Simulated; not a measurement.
# Bi2Te5PbGe3, RPBE: a self-consistent calculation at fixed positions

Program: an electronic-structure code (development build), plane waves with its own PAW datasets. The cell is a crystal's, with a point defect. It was generated, and needn't be a real material.

## Input

Lengths are in Å, energies in eV and positions fractional. Keys for the starting density, mixing and convergence are left out.

```yaml
crystal:
  lattice:
    - [2.061395, 3.560884, -0.012227]
    - [-2.05253, 3.555766, -0.004373]
    - [-0.040888, -2.418506, 19.81126]
  atoms:
    - { symbol: Bi, position: [0.004414, 0.997963, 0.00342] }
    - { symbol: Te, position: [0.097851, 0.089885, 0.264151] }
    - { symbol: Te, position: [0.357123, 0.365593, 0.085017] }
    - { symbol: Pb, position: [0.634387, 0.629937, 0.908759] }
    - { symbol: Bi, position: [0.264342, 0.266258, 0.827399] }
    - { symbol: Te, position: [0.911549, 0.90664, 0.737666] }
    - { symbol: Te, position: [0.801988, 0.818572, 0.43559] }
    - { symbol: Ge, position: [0.720353, 0.722422, 0.177251] }
    - { symbol: Ge, position: [0.435485, 0.458154, 0.350395] }
    - { symbol: Te, position: [0.171107, 0.203967, 0.563245] }
    - { symbol: Ge, position: [0.543388, 0.546546, 0.6499] }
kpoints:
  mp_grid: { grid: [5, 5, 1], shift: [0.0, 0.0, 0.0] }
magnetization:
  spin_polarized: false
scf:
  occupations: { method: fermi_dirac }
  lower_state_search: "off"
hamiltonian:
  pseudopotentials: { kind: paw }
  xc: rpbe
basis:
  ecutwfc: 420
```

## Result

- Free energy: -84589.1201 eV per cell, -7689.9200 eV per atom (its zero depends on the PAW datasets)
- Energy extrapolated to zero smearing: -84589.0342 eV per cell
- Valence electrons: 166
- k-points at the start of the run: 13
- Spin: not polarised

Electrons near each atom are the smooth valence density's integral over a sphere (radii in Å: Bi 1.40, Te 1.40, Pb 1.40, Ge 1.40). The spheres may overlap, only waves up to 11 Å⁻¹ are summed, and the values aren't ionic charges.

| Atom | Electrons |
|---|---|
| Bi 1 | 12.96 |
| Te 2 | 14.06 |
| Te 3 | 14.23 |
| Pb 4 | 12.32 |
| Bi 5 | 13.01 |
| Te 6 | 14.16 |
| Te 7 | 13.99 |
| Ge 8 | 12.64 |
| Ge 9 | 12.68 |
| Te 10 | 13.98 |
| Ge 11 | 12.66 |

Long-wave Fourier components of the smooth valence density, as its integral over the cell times exp(-iG·r), in electrons:

| h k l | d, Å | Re | Im |
|---|---|---|---|
| 0 0 1 | 19.805 | 4.86 | -0.35 |
| 0 0 2 | 9.903 | -6.39 | -0.45 |
| 0 0 3 | 6.602 | 6.31 | -2.12 |
| 0 0 4 | 4.951 | -5.81 | -3.29 |
| 0 0 5 | 3.961 | 6.08 | -3.64 |
| 1 0 0 | 3.558 | 0.58 | -2.09 |
| 1 1 -1 | 3.553 | 0.48 | -1.49 |
| 0 1 0 | 3.552 | -1.33 | -0.39 |
| 1 0 -1 | 3.542 | -0.13 | -3.08 |
| 0 1 -1 | 3.532 | -1.07 | -1.06 |
| 1 1 0 | 3.531 | -1.97 | 0.27 |
| 1 1 -2 | 3.464 | 1.08 | 2.16 |
| 1 0 1 | 3.462 | -0.45 | 0.23 |
| 0 1 1 | 3.461 | 1.76 | -0.38 |

This state isn't known to be the ground state.
